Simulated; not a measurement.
# Dy2As4Cu2, PBE: a self-consistent calculation at fixed positions

Program: an electronic-structure code (development build), plane waves with its own PAW datasets. The cell matches entry 8100826 of the Crystallography Open Database, at 1.007 times its volume per atom.

## Input

Lengths are in Å, energies in eV and positions fractional. Keys for the starting density, mixing and convergence are left out.

```yaml
crystal:
  lattice:
    - [3.89295557, 0.0, 0.0]
    - [0.0, 3.89295557, 0.0]
    - [0.0, 0.0, 9.86970482]
  atoms:
    - { symbol: Dy, position: [0.25, 0.25, 0.23753], spin: 5.0 }
    - { symbol: Dy, position: [0.75, 0.75, 0.76247], spin: -5.0 }
    - { symbol: As, position: [0.75, 0.25, 0.0] }
    - { symbol: As, position: [0.25, 0.75, 0.0] }
    - { symbol: As, position: [0.75, 0.75, 0.33898] }
    - { symbol: As, position: [0.25, 0.25, 0.66102] }
    - { symbol: Cu, position: [0.75, 0.25, 0.5], spin: 1.0 }
    - { symbol: Cu, position: [0.25, 0.75, 0.5], spin: -1.0 }
kpoints:
  mp_grid: { grid: [5, 5, 2], shift: [0.0, 0.0, 0.0] }
magnetization:
  spin_polarized: true
scf:
  occupations: { method: fermi_dirac }
hamiltonian:
  pseudopotentials: { kind: paw }
  xc: pbe
basis:
  ecutwfc: 420
```

## Result

- Free energy: -53891.9350 eV per cell, -6736.4919 eV per atom (its zero depends on the PAW datasets)
- Energy extrapolated to zero smearing: -53891.7599 eV per cell
- Valence electrons: 138
- k-points at the start of the run: 26 (the crystal's symmetry wasn't imposed)
- Spin: collinear
- Total spin moment of the cell: about 0.0 μB

Electrons near each atom are the smooth valence density's integral over a sphere (radii in Å: Dy 1.40, As 1.40, Cu 1.40). The spheres may overlap, only waves up to 11 Å⁻¹ are summed, and the values aren't ionic charges. The spin moments are the program's own, from other spheres that don't overlap.

| Atom | Electrons | Spin moment, μB |
|---|---|---|
| Dy 1 | 17.83 | 4.72 |
| Dy 2 | 17.83 | -4.72 |
| As 3 | 14.04 | 0.00 |
| As 4 | 14.04 | 0.00 |
| As 5 | 14.31 | 0.00 |
| As 6 | 14.31 | 0.00 |
| Cu 7 | 18.67 | 0.00 |
| Cu 8 | 18.67 | 0.00 |

Long-wave Fourier components of the smooth valence density, as its integral over the cell times exp(-iG·r), in electrons:

| h k l | d, Å | Re | Im |
|---|---|---|---|
| 0 0 1 | 9.870 | -20.5 | 0.00 |
| 0 0 2 | 4.935 | 16.0 | 0.00 |
| 0 1 1 | 3.621 | -9.13 | 0.00 |
| 0 1 -1 | 3.621 | 9.14 | 0.00 |
| 1 0 1 | 3.621 | -9.13 | 0.00 |
| 1 0 -1 | 3.621 | 9.13 | 0.00 |
| 0 0 3 | 3.290 | 5.84 | 0.00 |
| 0 1 2 | 3.056 | -22.3 | 0.00 |
| 0 1 -2 | 3.056 | 22.3 | 0.00 |
| 1 0 2 | 3.056 | -22.3 | 0.00 |
| 1 0 -2 | 3.056 | 22.3 | 0.00 |
| 1 1 0 | 2.753 | 4.46 | 0.00 |
| 1 -1 0 | 2.753 | -4.46 | 0.00 |
| 1 1 1 | 2.651 | -0.96 | 0.01 |

This state isn't known to be the ground state. An open f shell has many self-consistent states, and a run often ends in a higher one.
